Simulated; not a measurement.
# Mg2In2, PBE: a self-consistent calculation at fixed positions

Program: an electronic-structure code (development build), plane waves with its own PAW datasets. The cell is strained, with displaced atoms. It was generated, and needn't be a real material.

## Input

Lengths are in Å, energies in eV and positions fractional. Keys for the starting density, mixing and convergence are left out.

```yaml
crystal:
  lattice:
    - [4.637094, 0.03627, -0.022318]
    - [0.03627, 4.537409, 0.036761]
    - [-0.021401, 0.035252, 4.438672]
  atoms:
    - { symbol: Mg, position: [0.987795, 0.502716, 0.502218] }
    - { symbol: Mg, position: [0.495975, 0.014456, 0.504096] }
    - { symbol: In, position: [0.989829, 0.002504, 0.998323] }
    - { symbol: In, position: [0.517408, 0.493872, 0.020984] }
kpoints:
  mp_grid: { grid: [4, 4, 4], shift: [0.5, 0.0, 0.0] }
magnetization:
  spin_polarized: false
scf:
  occupations: { method: fermi_dirac }
  lower_state_search: "off"
hamiltonian:
  pseudopotentials: { kind: paw }
  xc: pbe
basis:
  ecutwfc: 420
```

## Result

- Free energy: -15043.6671 eV per cell, -3760.9168 eV per atom (its zero depends on the PAW datasets)
- Energy extrapolated to zero smearing: -15043.6436 eV per cell
- Valence electrons: 46
- k-points at the start of the run: 32
- Spin: not polarised

Electrons near each atom are the smooth valence density's integral over a sphere (radii in Å: Mg 1.40, In 1.40). The spheres may overlap, only waves up to 11 Å⁻¹ are summed, and the values aren't ionic charges.

| Atom | Electrons |
|---|---|
| Mg 1 | 8.85 |
| Mg 2 | 8.85 |
| In 3 | 11.47 |
| In 4 | 11.47 |

Long-wave Fourier components of the smooth valence density, as the integral over the cell of the density times exp(-iG·r), in electrons:

| h k l | d, Å | Re | Im |
|---|---|---|---|
| 1 0 0 | 4.636 | 0.02 | 2.16 |
| 0 1 0 | 4.537 | -0.03 | -1.15 |
| 0 0 1 | 4.438 | 3.23 | -0.87 |
| 1 1 0 | 3.269 | 1.62 | -0.14 |
| 1 0 -1 | 3.222 | 0.01 | -0.06 |
| 1 -1 0 | 3.217 | 1.49 | -2.08 |
| 0 1 1 | 3.198 | 0.08 | 1.33 |
| 1 0 1 | 3.190 | 0.22 | 2.03 |
| 0 1 -1 | 3.147 | 0.13 | -1.09 |
| 1 1 1 | 2.638 | 26.4 | -1.25 |
| 1 -1 -1 | 2.628 | 26.4 | 2.00 |
| 1 1 -1 | 2.626 | 26.4 | 0.87 |
| 1 -1 1 | 2.582 | 25.8 | -0.08 |
| 2 0 0 | 2.318 | 23.7 | 0.76 |

This state isn't known to be the ground state.
